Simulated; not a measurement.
# InN, PBE: a self-consistent calculation at fixed positions

Program: an electronic-structure code (development build), plane waves with its own PAW datasets. The cell is strained, with displaced atoms. It was generated, and needn't be a real material.

## Input

Lengths are in Å, energies in eV and positions fractional. Keys for the starting density, mixing and convergence are left out.

```yaml
crystal:
  lattice:
    - [-0.100618, 2.313386, 2.259155]
    - [2.24743, -0.051684, 2.21022]
    - [2.235775, 2.252798, -0.04003]
  atoms:
    - { symbol: In, position: [0.504003, 0.475871, 0.475577] }
    - { symbol: "N", position: [0.053002, 0.009208, 0.942578] }
kpoints:
  mp_grid: { grid: [7, 7, 7], shift: [0.5, 0.5, 0.5] }
magnetization:
  spin_polarized: false
scf:
  occupations: { method: fermi_dirac, width: 0.0526 }
  lower_state_search: "off"
hamiltonian:
  pseudopotentials: { kind: paw }
  xc: pbe
basis:
  ecutwfc: 420
```

## Result

- Free energy: -5980.8984 eV per cell, -2990.4492 eV per atom (its zero depends on the PAW datasets)
- Energy extrapolated to zero smearing: -5980.8984 eV per cell
- Valence electrons: 18
- k-points at the start of the run: 172
- Spin: not polarised

Electrons near each atom are the smooth valence density's integral over a sphere (radii in Å: In 1.40, N 1.02). The spheres may overlap, only waves up to 11 Å⁻¹ are summed, and the values aren't ionic charges.

| Atom | Electrons |
|---|---|
| In 1 | 11.75 |
| N 2 | 4.92 |

Long-wave Fourier components of the smooth valence density, as the integral over the cell of the density times exp(-iG·r), in electrons:

| h k l | d, Å | Re | Im |
|---|---|---|---|
| 1 0 0 | 2.719 | -3.86 | -0.88 |
| 0 1 0 | 2.641 | -3.53 | -1.19 |
| 0 0 1 | 2.626 | -3.70 | 0.07 |
| 1 1 1 | 2.564 | -3.27 | -1.89 |
| 1 0 1 | 2.307 | 8.37 | 0.81 |
| 0 1 1 | 2.289 | 7.95 | 2.50 |
| 1 1 0 | 2.253 | 7.93 | -0.26 |
| 1 -1 0 | 1.666 | 4.82 | -1.00 |
| 1 0 -1 | 1.638 | 4.40 | -1.45 |
| 2 1 1 | 1.614 | 4.41 | 0.40 |
| 0 1 -1 | 1.610 | 4.47 | -0.51 |
| 1 1 2 | 1.587 | 4.06 | 1.75 |
| 1 2 1 | 1.575 | 4.06 | 1.23 |
| 1 -1 -1 | 1.414 | -1.74 | 0.33 |

This state isn't known to be the ground state.
